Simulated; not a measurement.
# O8Au2La2Ti2, a composed functional: a self-consistent calculation at fixed positions

Program: an electronic-structure code (development build), plane waves with its own PAW datasets. The cell is disordered. It was generated, and needn't be a real material.

## Input

Lengths are in Å, energies in eV and positions fractional. Keys for the starting density, mixing and convergence are left out.

```yaml
crystal:
  lattice:
    - [5.286556, 0.881401, 1.404798]
    - [0.037039, 5.811311, -0.665117]
    - [0.056018, -1.148401, 6.996692]
  atoms:
    - { symbol: O, position: [0.080966, 0.262857, 0.887592] }
    - { symbol: O, position: [0.559055, 0.705651, 0.916581] }
    - { symbol: O, position: [0.421372, 0.316968, 0.775222] }
    - { symbol: O, position: [0.167895, 0.934161, 0.71937] }
    - { symbol: Au, position: [0.391773, 0.045677, 0.929001] }
    - { symbol: Au, position: [0.946399, 0.118099, 0.268714] }
    - { symbol: La, position: [0.40336, 0.065254, 0.413112] }
    - { symbol: La, position: [0.624285, 0.446863, 0.131328] }
    - { symbol: Ti, position: [0.645265, 0.522995, 0.580264] }
    - { symbol: Ti, position: [0.135686, 0.656083, 0.017774] }
    - { symbol: O, position: [0.763323, 0.903743, 0.001658] }
    - { symbol: O, position: [0.882036, 0.54368, 0.809089] }
    - { symbol: O, position: [0.172998, 0.626252, 0.676249] }
    - { symbol: O, position: [0.694417, 0.920645, 0.618277] }
kpoints:
  mp_grid: { grid: [4, 4, 3], shift: [0.0, 0.0, 0.5] }
magnetization:
  spin_polarized: false
scf:
  occupations: { method: fermi_dirac }
  lower_state_search: "off"
hamiltonian:
  pseudopotentials: { kind: paw }
  xc: { exchange: { pbe: 0.15, rpw86: 0.85 }, correlation: lda }
basis:
  ecutwfc: 420
```

## Result

- Free energy: -49052.9238 eV per cell, -3503.7803 eV per atom (its zero depends on the PAW datasets)
- Energy extrapolated to zero smearing: -49052.7198 eV per cell
- Valence electrons: 132
- k-points at the start of the run: 26
- Spin: not polarised

Electrons near each atom are the smooth valence density's integral over a sphere (radii in Å: O 0.95, Au 1.40, La 1.40, Ti 1.40). The spheres may overlap, only waves up to 11 Å⁻¹ are summed, and the values aren't ionic charges.

| Atom | Electrons |
|---|---|
| O 1 | 5.53 |
| O 2 | 5.65 |
| O 3 | 5.61 |
| O 4 | 5.47 |
| Au 5 | 18.08 |
| Au 6 | 17.99 |
| La 7 | 8.21 |
| La 8 | 8.31 |
| Ti 9 | 10.64 |
| Ti 10 | 10.71 |
| O 11 | 5.51 |
| O 12 | 5.49 |
| O 13 | 5.43 |
| O 14 | 5.48 |

Long-wave Fourier components of the smooth valence density, as its integral over the cell times exp(-iG·r), in electrons:

| h k l | d, Å | Re | Im |
|---|---|---|---|
| 0 0 1 | 6.544 | 22.9 | 15.5 |
| 0 1 0 | 5.499 | 13.2 | -3.50 |
| 1 0 0 | 5.267 | -5.43 | -1.70 |
| 0 1 -1 | 5.072 | 17.3 | 14.9 |
| 1 0 1 | 4.821 | 12.0 | -24.7 |
| 1 1 0 | 4.285 | -2.61 | -11.2 |
| 1 -1 1 | 3.696 | 6.90 | -6.58 |
| 0 1 1 | 3.677 | -8.99 | -6.57 |
| 1 0 -1 | 3.633 | -10.0 | 2.03 |
| 1 1 -1 | 3.612 | -9.25 | 22.8 |
| 1 1 1 | 3.558 | -13.8 | -17.8 |
| 1 -1 0 | 3.455 | 2.09 | -8.10 |
| 0 1 -2 | 3.308 | -15.1 | -2.55 |
| 0 0 2 | 3.272 | 2.42 | 6.70 |

This state isn't known to be the ground state.
